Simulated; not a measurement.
# Hf4Pt2Ce2, a composed functional: a self-consistent calculation at fixed positions

Program: an electronic-structure code (development build), plane waves with its own PAW datasets. The cell is a known structure type with other elements put in, at an estimated volume. It was generated, and needn't be a real material.

## Input

Lengths are in Å, energies in eV and positions fractional. Keys for the starting density, mixing and convergence are left out.

```yaml
crystal:
  lattice:
    - [4.018636, 0.0, 0.0]
    - [0.0, 4.018636, 0.0]
    - [0.0, 0.0, 9.873242]
  atoms:
    - { symbol: Hf, position: [0.75, 0.25, 0.0] }
    - { symbol: Hf, position: [0.25, 0.75, 0.0] }
    - { symbol: Pt, position: [0.75, 0.25, 0.5] }
    - { symbol: Pt, position: [0.25, 0.75, 0.5] }
    - { symbol: Hf, position: [0.25, 0.25, 0.67363] }
    - { symbol: Hf, position: [0.75, 0.75, 0.32637] }
    - { symbol: Ce, position: [0.25, 0.25, 0.23788] }
    - { symbol: Ce, position: [0.75, 0.75, 0.76212] }
kpoints:
  mp_grid: { grid: [5, 5, 2], shift: [0.0, 0.0, 0.0] }
magnetization:
  spin_polarized: false
scf:
  occupations: { method: fermi_dirac }
  lower_state_search: standard
hamiltonian:
  pseudopotentials: { kind: paw }
  xc: { exchange: r2scan, correlation: pbe }
basis:
  ecutwfc: 500
```

## Result

- Free energy: -101170.4777 eV per cell, -12646.3097 eV per atom (its zero depends on the PAW datasets)
- Energy extrapolated to zero smearing: -101170.2547 eV per cell
- Valence electrons: 164
- k-points at the start of the run: 12
- Spin: not polarised

Electrons near each atom are the smooth valence density's integral over a sphere (radii in Å: Hf 1.40, Pt 1.40, Ce 1.40). The spheres may overlap, only waves up to 11 Å⁻¹ are summed, and the values aren't ionic charges.

| Atom | Electrons |
|---|---|
| Hf 1 | 24.24 |
| Hf 2 | 24.24 |
| Pt 3 | 17.35 |
| Pt 4 | 17.35 |
| Hf 5 | 24.31 |
| Hf 6 | 24.31 |
| Ce 7 | 9.68 |
| Ce 8 | 9.68 |

Long-wave Fourier components of the smooth valence density, as its integral over the cell times exp(-iG·r), in electrons:

| h k l | d, Å | Re | Im |
|---|---|---|---|
| 0 0 1 | 9.873 | -5.75 | 0.00 |
| 0 0 2 | 4.937 | 32.2 | 0.00 |
| 0 1 1 | 3.722 | 22.5 | 0.00 |
| 0 1 -1 | 3.722 | -22.5 | 0.00 |
| 1 0 1 | 3.722 | 22.5 | 0.00 |
| 1 0 -1 | 3.722 | -22.5 | 0.00 |
| 0 0 3 | 3.291 | 47.4 | 0.00 |
| 0 1 2 | 3.117 | -30.6 | 0.00 |
| 0 1 -2 | 3.117 | 30.6 | 0.00 |
| 1 0 2 | 3.117 | -30.6 | 0.00 |
| 1 0 -2 | 3.117 | 30.6 | 0.00 |
| 1 1 0 | 2.842 | 12.5 | 0.00 |
| 1 -1 0 | 2.842 | -12.5 | 0.00 |
| 1 1 1 | 2.731 | 27.1 | 0.00 |

This state isn't known to be the ground state.
